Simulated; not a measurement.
# Ti4O6, r2SCAN: a self-consistent calculation at fixed positions

Program: an electronic-structure code (development build), plane waves with its own PAW datasets. The cell matches entry 1010582 of the Crystallography Open Database, at 1.000 times its volume per atom.

## Input

Lengths are in Å, energies in eV and positions fractional. Keys for the starting density, mixing and convergence are left out.

```yaml
crystal:
  lattice:
    - [5.42, 0.0, 0.0]
    - [2.96542, 4.53682, 0.0]
    - [2.96542, 1.6044, 4.24365]
  atoms:
    - { symbol: Ti, position: [0.1, 0.1, 0.1] }
    - { symbol: Ti, position: [0.4, 0.4, 0.4] }
    - { symbol: Ti, position: [0.9, 0.9, 0.9] }
    - { symbol: Ti, position: [0.6, 0.6, 0.6] }
    - { symbol: O, position: [0.7, 0.8, 0.25] }
    - { symbol: O, position: [0.25, 0.7, 0.8] }
    - { symbol: O, position: [0.8, 0.25, 0.7] }
    - { symbol: O, position: [0.3, 0.2, 0.75] }
    - { symbol: O, position: [0.75, 0.3, 0.2] }
    - { symbol: O, position: [0.2, 0.75, 0.3] }
kpoints:
  mp_grid: { grid: [4, 4, 4], shift: [0.5, 0.5, 0.5] }
magnetization:
  spin_polarized: false
scf:
  occupations: { method: fermi_dirac }
  lower_state_search: "off"
hamiltonian:
  pseudopotentials: { kind: paw }
  xc: r2scan
basis:
  ecutwfc: 500
```

## Result

- Free energy: -13414.0397 eV per cell, -1341.4040 eV per atom (its zero depends on the PAW datasets)
- Energy extrapolated to zero smearing: -13414.0188 eV per cell
- Valence electrons: 84
- k-points at the start of the run: 10
- Spin: not polarised

Electrons near each atom are the smooth valence density's integral over a sphere (radii in Å: Ti 1.40, O 0.95). The spheres may overlap, only waves up to 11 Å⁻¹ are summed, and the values aren't ionic charges.

| Atom | Electrons |
|---|---|
| Ti 1 | 15.62 |
| Ti 2 | 15.62 |
| Ti 3 | 15.62 |
| Ti 4 | 15.62 |
| O 5 | 6.42 |
| O 6 | 6.42 |
| O 7 | 6.42 |
| O 8 | 6.42 |
| O 9 | 6.42 |
| O 10 | 6.42 |

Long-wave Fourier components of the smooth valence density, as its integral over the cell times exp(-iG·r), in electrons:

| h k l | d, Å | Re | Im |
|---|---|---|---|
| 0 1 1 | 3.732 | 19.7 | 0.00 |
| 1 0 1 | 3.732 | 19.7 | 0.00 |
| 1 1 0 | 3.732 | 19.7 | 0.00 |
| 1 1 2 | 2.704 | -29.3 | 0.00 |
| 1 2 1 | 2.704 | -29.3 | 0.00 |
| 2 1 1 | 2.704 | -29.3 | 0.00 |
| 0 1 -1 | 2.579 | 17.3 | 0.00 |
| 1 0 -1 | 2.579 | 17.3 | 0.00 |
| 1 -1 0 | 2.579 | 17.3 | 0.00 |
| 2 2 2 | 2.264 | -40.4 | 0.00 |
| 0 2 1 | 2.241 | 8.70 | 0.00 |
| 1 0 2 | 2.241 | 8.70 | 0.00 |
| 0 1 2 | 2.241 | -8.70 | 0.00 |
| 1 2 0 | 2.241 | -8.70 | 0.00 |

This state isn't known to be the ground state.
